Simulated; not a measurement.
# Ba2PdO3, r2SCAN: a self-consistent calculation at fixed positions

Program: an electronic-structure code (development build), plane waves with its own PAW datasets. The cell is strained, with displaced atoms. It was generated, and needn't be a real material.

## Input

Lengths are in Å, energies in eV and positions fractional. Keys for the starting density, mixing and convergence are left out.

```yaml
crystal:
  lattice:
    - [0.001353, -0.006031, 3.893115]
    - [-0.002104, -4.13065, 0.006415]
    - [6.742062, 2.071779, -1.947414]
  atoms:
    - { symbol: Ba, position: [0.345015, 0.343244, 0.693192] }
    - { symbol: Ba, position: [0.617654, 0.641986, 0.287481] }
    - { symbol: Pd, position: [0.007225, 0.983984, 0.99208] }
    - { symbol: O, position: [0.001258, 0.482245, 0.998669] }
    - { symbol: O, position: [0.13523, 0.139215, 0.277986] }
    - { symbol: O, position: [0.854498, 0.858131, 0.708155] }
kpoints:
  mp_grid: { grid: [5, 5, 3], shift: [0.5, 0.0, 0.0] }
magnetization:
  spin_polarized: false
scf:
  occupations: { method: cold, width: 0.0682 }
  lower_state_search: "off"
hamiltonian:
  pseudopotentials: { kind: paw }
  xc: r2scan
basis:
  ecutwfc: 500
```

## Result

- Free energy: -20625.3005 eV per cell, -3437.5501 eV per atom (its zero depends on the PAW datasets)
- Energy extrapolated to zero smearing: -20625.3005 eV per cell
- Valence electrons: 56
- k-points at the start of the run: 38
- Spin: not polarised

Electrons near each atom are the smooth valence density's integral over a sphere (radii in Å: Ba 1.40, Pd 1.40, O 0.95). The spheres may overlap, only waves up to 11 Å⁻¹ are summed, and the values aren't ionic charges.

| Atom | Electrons |
|---|---|
| Ba 1 | 7.38 |
| Ba 2 | 7.39 |
| Pd 3 | 17.79 |
| O 4 | 5.67 |
| O 5 | 5.68 |
| O 6 | 5.69 |

Long-wave Fourier components of the smooth valence density, as its integral over the cell times exp(-iG·r), in electrons:

| h k l | d, Å | Re | Im |
|---|---|---|---|
| 0 0 1 | 6.742 | 15.1 | 0.46 |
| 0 1 -1 | 3.951 | 8.83 | 0.02 |
| 0 1 0 | 3.948 | 9.07 | 0.59 |
| 1 0 0 | 3.741 | 18.6 | -1.18 |
| 1 0 -1 | 3.740 | 19.5 | -1.72 |
| 0 0 2 | 3.371 | 1.53 | -0.28 |
| 0 1 -2 | 3.043 | 5.45 | -0.26 |
| 0 1 1 | 3.040 | 5.40 | 1.50 |
| 1 0 1 | 2.944 | 13.7 | 0.50 |
| 1 0 -2 | 2.942 | 13.9 | -1.34 |
| 1 1 -1 | 2.837 | 21.6 | 0.24 |
| 1 -1 0 | 2.829 | 21.4 | -0.46 |
| 1 1 -2 | 2.615 | 2.19 | -0.80 |
| 1 1 0 | 2.615 | 3.31 | -0.12 |

This state isn't known to be the ground state.
